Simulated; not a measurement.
# C2N2Br2H10, r2SCAN: a self-consistent calculation at fixed positions

Program: an electronic-structure code (development build), plane waves with its own PAW datasets. The cell comes from a database entry, at a slightly scaled volume.

## Input

Lengths are in Å, energies in eV and positions fractional. Keys for the starting density, mixing and convergence are left out.

```yaml
crystal:
  lattice:
    - [0.0, 4.776028, 0.0]
    - [7.597816, -2.388014, 0.0]
    - [0.948523, 0.0, -4.736985]
  atoms:
    - { symbol: C, position: [0.47174, 0.94348, 0.6484] }
    - { symbol: C, position: [0.52826, 0.05652, 0.3516] }
    - { symbol: "N", position: [0.3742, 0.7484, 0.6342] }
    - { symbol: "N", position: [0.6258, 0.2516, 0.3658] }
    - { symbol: Br, position: [0.1511, 0.3022, 0.82838] }
    - { symbol: Br, position: [0.8489, 0.6978, 0.17162] }
    - { symbol: H, position: [0.6475, 0.963, 0.754] }
    - { symbol: H, position: [0.6845, 0.037, 0.246] }
    - { symbol: H, position: [0.3525, 0.037, 0.246] }
    - { symbol: H, position: [0.3155, 0.963, 0.754] }
    - { symbol: H, position: [0.336921, 0.673841, 0.835164] }
    - { symbol: H, position: [0.663079, 0.326159, 0.164836] }
    - { symbol: H, position: [0.526694, 0.712969, 0.5286] }
    - { symbol: H, position: [0.813726, 0.287031, 0.4714] }
    - { symbol: H, position: [0.473306, 0.287031, 0.4714] }
    - { symbol: H, position: [0.186274, 0.712969, 0.5286] }
kpoints:
  mp_grid: { grid: [4, 3, 4], shift: [0.5, 0.0, 0.0] }
magnetization:
  spin_polarized: false
scf:
  occupations: { method: fermi_dirac }
  lower_state_search: "off"
hamiltonian:
  pseudopotentials: { kind: paw }
  xc: r2scan
basis:
  ecutwfc: 500
```

## Result

- Free energy: -7023.2491 eV per cell, -438.9531 eV per atom (its zero depends on the PAW datasets)
- Energy extrapolated to zero smearing: -7023.2491 eV per cell
- Valence electrons: 42
- k-points at the start of the run: 24
- Spin: not polarised

Electrons near each atom are the smooth valence density's integral over a sphere (radii in Å: C 1.06, N 1.02, Br 1.40, H 0.66). The spheres may overlap, only waves up to 11 Å⁻¹ are summed, and the values aren't ionic charges.

| Atom | Electrons |
|---|---|
| C 1 | 4.97 |
| C 2 | 4.97 |
| N 3 | 5.67 |
| N 4 | 5.67 |
| Br 5 | 6.11 |
| Br 6 | 6.11 |
| H 7 | 1.06 |
| H 8 | 1.06 |
| H 9 | 1.06 |
| H 10 | 1.06 |
| H 11 | 0.93 |
| H 12 | 0.93 |
| H 13 | 0.94 |
| H 14 | 0.94 |
| H 15 | 0.94 |
| H 16 | 0.94 |

Long-wave Fourier components of the smooth valence density, as its integral over the cell times exp(-iG·r), in electrons:

| h k l | d, Å | Re | Im |
|---|---|---|---|
| 0 1 0 | 7.450 | 4.62 | 0.00 |
| 0 0 1 | 4.737 | -6.66 | 0.00 |
| 1 0 0 | 4.548 | -9.50 | 0.00 |
| 1 -1 0 | 4.548 | -9.50 | 0.00 |
| 0 1 1 | 4.408 | -6.59 | 0.00 |
| 0 2 0 | 3.725 | -10.2 | 0.00 |
| 0 1 -1 | 3.683 | -1.17 | 0.00 |
| 1 1 0 | 3.443 | -5.37 | 0.00 |
| 1 -2 0 | 3.443 | -5.37 | 0.00 |
| 1 -1 -1 | 3.384 | 19.8 | 0.00 |
| 1 0 1 | 3.384 | 19.8 | 0.00 |
| 0 2 1 | 3.255 | -4.61 | 0.00 |
| 1 0 -1 | 3.187 | -1.91 | 0.00 |
| 1 -1 1 | 3.187 | -1.91 | 0.00 |

This state isn't known to be the ground state.
